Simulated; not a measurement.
# O6CoReSr2, BLYP: a self-consistent calculation at fixed positions

Program: an electronic-structure code (development build), plane waves with its own PAW datasets. The cell matches entry 4031263 of the Crystallography Open Database, at 0.987 times its volume per atom.

## Input

Lengths are in Å, energies in eV and positions fractional. Keys for the starting density, mixing and convergence are left out.

```yaml
crystal:
  lattice:
    - [0.0, 5.539054, 0.0]
    - [5.539054, 0.0, 0.0]
    - [2.769527, 2.769527, -3.958615]
  atoms:
    - { symbol: O, position: [0.2282, 0.2897, 0.0] }
    - { symbol: O, position: [0.2897, 0.7718, 0.0] }
    - { symbol: O, position: [0.7718, 0.7103, 0.0] }
    - { symbol: O, position: [0.7103, 0.2282, 0.0] }
    - { symbol: Co, position: [0.0, 0.0, 0.0] }
    - { symbol: Re, position: [0.5, 0.5, 0.0] }
    - { symbol: Sr, position: [0.75, 0.25, 0.5] }
    - { symbol: Sr, position: [0.25, 0.75, 0.5] }
    - { symbol: O, position: [0.2575, 0.2575, 0.485] }
    - { symbol: O, position: [0.7425, 0.7425, 0.515] }
kpoints:
  mp_grid: { grid: [4, 4, 5], shift: [0.5, 0.5, 0.5] }
magnetization:
  spin_polarized: false
scf:
  occupations: { method: fermi_dirac, width: 0.082 }
  lower_state_search: "off"
hamiltonian:
  pseudopotentials: { kind: paw }
  xc: blyp
basis:
  ecutwfc: 420
```

## Result

- Free energy: -26562.3771 eV per cell, -2656.2377 eV per atom (its zero depends on the PAW datasets)
- Energy extrapolated to zero smearing: -26562.2919 eV per cell
- Valence electrons: 88
- k-points at the start of the run: 40
- Spin: not polarised

Electrons near each atom are the smooth valence density's integral over a sphere (radii in Å: O 0.95, Co 1.39, Re 1.40, Sr 1.40). The spheres may overlap, only waves up to 11 Å⁻¹ are summed, and the values aren't ionic charges.

| Atom | Electrons |
|---|---|
| O 1 | 5.77 |
| O 2 | 5.77 |
| O 3 | 5.77 |
| O 4 | 5.77 |
| Co 5 | 16.89 |
| Re 6 | 14.81 |
| Sr 7 | 8.05 |
| Sr 8 | 8.05 |
| O 9 | 5.75 |
| O 10 | 5.75 |

Long-wave Fourier components of the smooth valence density, as its integral over the cell times exp(-iG·r), in electrons:

| h k l | d, Å | Re | Im |
|---|---|---|---|
| 0 1 0 | 4.539 | 1.93 | 0.00 |
| 0 1 1 | 4.539 | 1.93 | 0.00 |
| 1 0 0 | 4.539 | 1.93 | 0.00 |
| 1 0 1 | 4.539 | 1.93 | 0.00 |
| 0 0 1 | 3.959 | 22.3 | 0.00 |
| 1 1 1 | 3.917 | 21.4 | 0.00 |
| 1 -1 0 | 3.917 | 21.4 | 0.00 |
| 1 1 0 | 2.784 | 18.7 | 0.00 |
| 1 1 2 | 2.784 | 18.7 | 0.00 |
| 1 -1 1 | 2.784 | 18.7 | 0.00 |
| 1 -1 -1 | 2.784 | 18.7 | 0.00 |
| 0 2 1 | 2.769 | 20.6 | 0.00 |
| 2 0 1 | 2.769 | 20.6 | 0.00 |
| 0 1 2 | 2.382 | 5.14 | 0.00 |

This state isn't known to be the ground state.
